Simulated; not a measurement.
# TbS2Rb, PBE: a self-consistent calculation at fixed positions

Program: an electronic-structure code (development build), plane waves with its own PAW datasets. The cell is strained, with displaced atoms. It was generated, and needn't be a real material.

## Input

Lengths are in Å, energies in eV and positions fractional. Keys for the starting density, mixing and convergence are left out.

```yaml
crystal:
  lattice:
    - [2.053199, 3.554535, 0.016602]
    - [-2.061638, 3.559407, 0.012811]
    - [-2.05174, 1.219825, 7.704507]
  atoms:
    - { symbol: Tb, position: [0.509033, 0.015571, 0.501118] }
    - { symbol: S, position: [0.238648, 0.525632, 0.702068] }
    - { symbol: S, position: [0.769136, 0.4613, 0.30403] }
    - { symbol: Rb, position: [0.98775, 0.00985, 0.001336] }
kpoints:
  mp_grid: { grid: [5, 5, 3], shift: [0.5, 0.0, 0.5] }
magnetization:
  spin_polarized: false
scf:
  occupations: { method: fermi_dirac }
  lower_state_search: "off"
hamiltonian:
  pseudopotentials: { kind: paw }
  xc: pbe
basis:
  ecutwfc: 420
```

## Result

- Free energy: -15017.0170 eV per cell, -3754.2542 eV per atom (its zero depends on the PAW datasets)
- Energy extrapolated to zero smearing: -15016.6060 eV per cell
- Valence electrons: 40
- k-points at the start of the run: 38
- Spin: not polarised

Electrons near each atom are the smooth valence density's integral over a sphere (radii in Å: Tb 1.40, S 1.32, Rb 1.40). The spheres may overlap, only waves up to 11 Å⁻¹ are summed, and the values aren't ionic charges.

| Atom | Electrons |
|---|---|
| Tb 1 | 16.76 |
| S 2 | 5.32 |
| S 3 | 5.33 |
| Rb 4 | 7.48 |

Long-wave Fourier components of the smooth valence density, as its integral over the cell times exp(-iG·r), in electrons:

| h k l | d, Å | Re | Im |
|---|---|---|---|
| 0 0 1 | 7.701 | -12.9 | 0.12 |
| 0 0 2 | 3.851 | 12.9 | -0.05 |
| 0 1 1 | 3.525 | -7.01 | 1.02 |
| 1 0 0 | 3.520 | -7.22 | 1.10 |
| 1 1 0 | 3.511 | -6.99 | 2.08 |
| 1 1 1 | 3.407 | 11.0 | -2.00 |
| 0 1 0 | 3.405 | 11.0 | -1.81 |
| 1 0 -1 | 3.395 | 11.1 | -0.18 |
| 0 1 2 | 3.038 | 20.9 | -1.62 |
| 1 0 1 | 3.037 | 21.0 | -0.68 |
| 1 1 -1 | 3.018 | 20.7 | -1.43 |
| 1 1 2 | 2.830 | -4.65 | 1.82 |
| 0 1 -1 | 2.819 | -4.82 | 0.95 |
| 1 0 -2 | 2.811 | -4.77 | 0.87 |

This state isn't known to be the ground state.
